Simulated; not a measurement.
# Cr2O8V2, r2SCAN: a self-consistent calculation at fixed positions

Program: an electronic-structure code (development build), plane waves with its own PAW datasets. The cell matches entry 1537316 of the Crystallography Open Database, at 1.000 times its volume per atom.

## Input

Lengths are in Å, energies in eV and positions fractional. Keys for the starting density, mixing and convergence are left out.

```yaml
crystal:
  lattice:
    - [2.784, 4.104, 0.0]
    - [2.784, -4.104, 0.0]
    - [0.0, 0.0, -5.977]
  atoms:
    - { symbol: Cr, position: [0.0, 0.0, 0.0] }
    - { symbol: Cr, position: [0.0, 0.0, 0.5] }
    - { symbol: O, position: [0.241, 0.759, 0.974] }
    - { symbol: O, position: [0.759, 0.241, 0.474] }
    - { symbol: O, position: [0.759, 0.241, 0.026] }
    - { symbol: O, position: [0.241, 0.759, 0.526] }
    - { symbol: O, position: [0.726, 0.776, 0.75] }
    - { symbol: O, position: [0.274, 0.224, 0.25] }
    - { symbol: O, position: [0.776, 0.726, 0.25] }
    - { symbol: O, position: [0.224, 0.274, 0.75] }
    - { symbol: V, position: [0.355, 0.645, 0.75] }
    - { symbol: V, position: [0.645, 0.355, 0.25] }
kpoints:
  mp_grid: { grid: [4, 4, 3], shift: [0.5, 0.5, 0.0] }
magnetization:
  spin_polarized: false
scf:
  occupations: { method: fermi_dirac, width: 0.0253 }
  lower_state_search: "off"
hamiltonian:
  pseudopotentials: { kind: paw }
  xc: r2scan
basis:
  ecutwfc: 500
```

## Result

- Free energy: -17151.8181 eV per cell, -1429.3182 eV per atom (its zero depends on the PAW datasets)
- Energy extrapolated to zero smearing: -17151.7995 eV per cell
- Valence electrons: 102
- k-points at the start of the run: 12
- Spin: not polarised

Electrons near each atom are the smooth valence density's integral over a sphere (radii in Å: Cr 1.40, O 0.95, V 1.40). The spheres may overlap, only waves up to 11 Å⁻¹ are summed, and the values aren't ionic charges.

| Atom | Electrons |
|---|---|
| Cr 1 | 13.69 |
| Cr 2 | 13.69 |
| O 3 | 5.80 |
| O 4 | 5.80 |
| O 5 | 5.80 |
| O 6 | 5.80 |
| O 7 | 5.80 |
| O 8 | 5.80 |
| O 9 | 5.80 |
| O 10 | 5.80 |
| V 11 | 15.40 |
| V 12 | 15.40 |

Long-wave Fourier components of the smooth valence density, as its integral over the cell times exp(-iG·r), in electrons:

| h k l | d, Å | Re | Im |
|---|---|---|---|
| 0 1 0 | 4.608 | 11.4 | 0.00 |
| 1 0 0 | 4.608 | 11.4 | 0.00 |
| 1 -1 0 | 4.104 | 15.7 | 0.00 |
| 0 1 1 | 3.649 | -17.7 | 0.00 |
| 0 1 -1 | 3.649 | 17.7 | 0.00 |
| 1 0 1 | 3.649 | 17.7 | 0.00 |
| 1 0 -1 | 3.649 | -17.7 | 0.00 |
| 1 -1 1 | 3.383 | -22.6 | 0.00 |
| 1 -1 -1 | 3.383 | 22.6 | 0.00 |
| 0 0 2 | 2.989 | 1.04 | 0.00 |
| 1 1 0 | 2.784 | 32.9 | 0.00 |
| 0 1 2 | 2.507 | 25.8 | 0.00 |
| 0 1 -2 | 2.507 | 25.8 | 0.00 |
| 1 0 2 | 2.507 | 25.8 | 0.00 |

This state isn't known to be the ground state.
